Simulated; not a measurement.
# Ga3Mg3La3, r2SCAN +U: a self-consistent calculation at fixed positions

Program: an electronic-structure code (development build), plane waves with its own PAW datasets. The cell matches entry 7222781 of the Crystallography Open Database, at 1.046 times its volume per atom.

## Input

Lengths are in Å, energies in eV and positions fractional. Keys for the starting density, mixing and convergence are left out.

```yaml
crystal:
  lattice:
    - [7.717751, 0.0, 0.0]
    - [-3.858875, 6.683773, 0.0]
    - [0.0, 0.0, 4.66598]
  atoms:
    - { symbol: Ga, position: [0.3333, 0.6667, 0.5] }
    - { symbol: Ga, position: [0.6667, 0.3333, 0.5] }
    - { symbol: Ga, position: [0.0, 0.0, 0.0] }
    - { symbol: Mg, position: [0.2415, 0.0, 0.5] }
    - { symbol: Mg, position: [0.7585, 0.7585, 0.5] }
    - { symbol: Mg, position: [0.0, 0.2415, 0.5] }
    - { symbol: La, position: [0.57829, 0.0, 0.0] }
    - { symbol: La, position: [0.42171, 0.42171, 0.0] }
    - { symbol: La, position: [0.0, 0.57829, 0.0] }
kpoints:
  mp_grid: { grid: [3, 3, 4], shift: [0.0, 0.0, 0.5] }
magnetization:
  spin_polarized: false
scf:
  occupations: { method: gaussian, width: 0.187 }
  lower_state_search: "off"
hamiltonian:
  pseudopotentials: { kind: paw }
  xc: r2scan
  hubbard:
    projectors: all-electron-ortho-atomic
    sites: [{ species: Ga, l: d, u_eff: 7.72 }]
basis:
  ecutwfc: 500
```

## Result

- Free energy: -35948.8575 eV per cell, -3994.3175 eV per atom (its zero depends on the PAW datasets)
- Energy extrapolated to zero smearing: -35948.8461 eV per cell
- Valence electrons: 102
- k-points at the start of the run: 8
- Spin: not polarised

Electrons near each atom are the smooth valence density's integral over a sphere (radii in Å: Ga 1.40, Mg 1.40, La 1.40). The spheres may overlap, only waves up to 11 Å⁻¹ are summed, and the values aren't ionic charges.

| Atom | Electrons |
|---|---|
| Ga 1 | 12.02 |
| Ga 2 | 12.02 |
| Ga 3 | 11.96 |
| Mg 4 | 8.85 |
| Mg 5 | 8.85 |
| Mg 6 | 8.85 |
| La 7 | 8.15 |
| La 8 | 8.15 |
| La 9 | 8.15 |

Eigenvalues of the Hubbard occupation matrices (for one spin):

- Ga 1 3d: 1.00 1.00 1.00 1.00 1.00
- Ga 2 3d: 1.00 1.00 1.00 1.00 1.00
- Ga 3 3d: 1.00 1.00 1.00 1.00 1.00

Long-wave Fourier components of the smooth valence density, as its integral over the cell times exp(-iG·r), in electrons:

| h k l | d, Å | Re | Im |
|---|---|---|---|
| 0 1 0 | 6.684 | 3.40 | 0.00 |
| 1 0 0 | 6.684 | 3.40 | 0.00 |
| 1 -1 0 | 6.684 | 3.39 | 0.00 |
| 0 0 1 | 4.666 | -15.6 | 0.00 |
| 1 1 0 | 3.859 | 17.4 | -4.79 |
| 1 -2 0 | 3.859 | 17.4 | -4.79 |
| 2 -1 0 | 3.859 | 17.4 | 4.79 |
| 0 1 1 | 3.826 | 7.67 | 0.00 |
| 0 1 -1 | 3.826 | 7.67 | 0.00 |
| 1 0 1 | 3.826 | 7.67 | 0.00 |
| 1 0 -1 | 3.826 | 7.67 | 0.00 |
| 1 -1 1 | 3.826 | 7.68 | 0.00 |
| 1 -1 -1 | 3.826 | 7.68 | 0.00 |
| 0 2 0 | 3.342 | 2.38 | 0.00 |

This state isn't known to be the ground state.
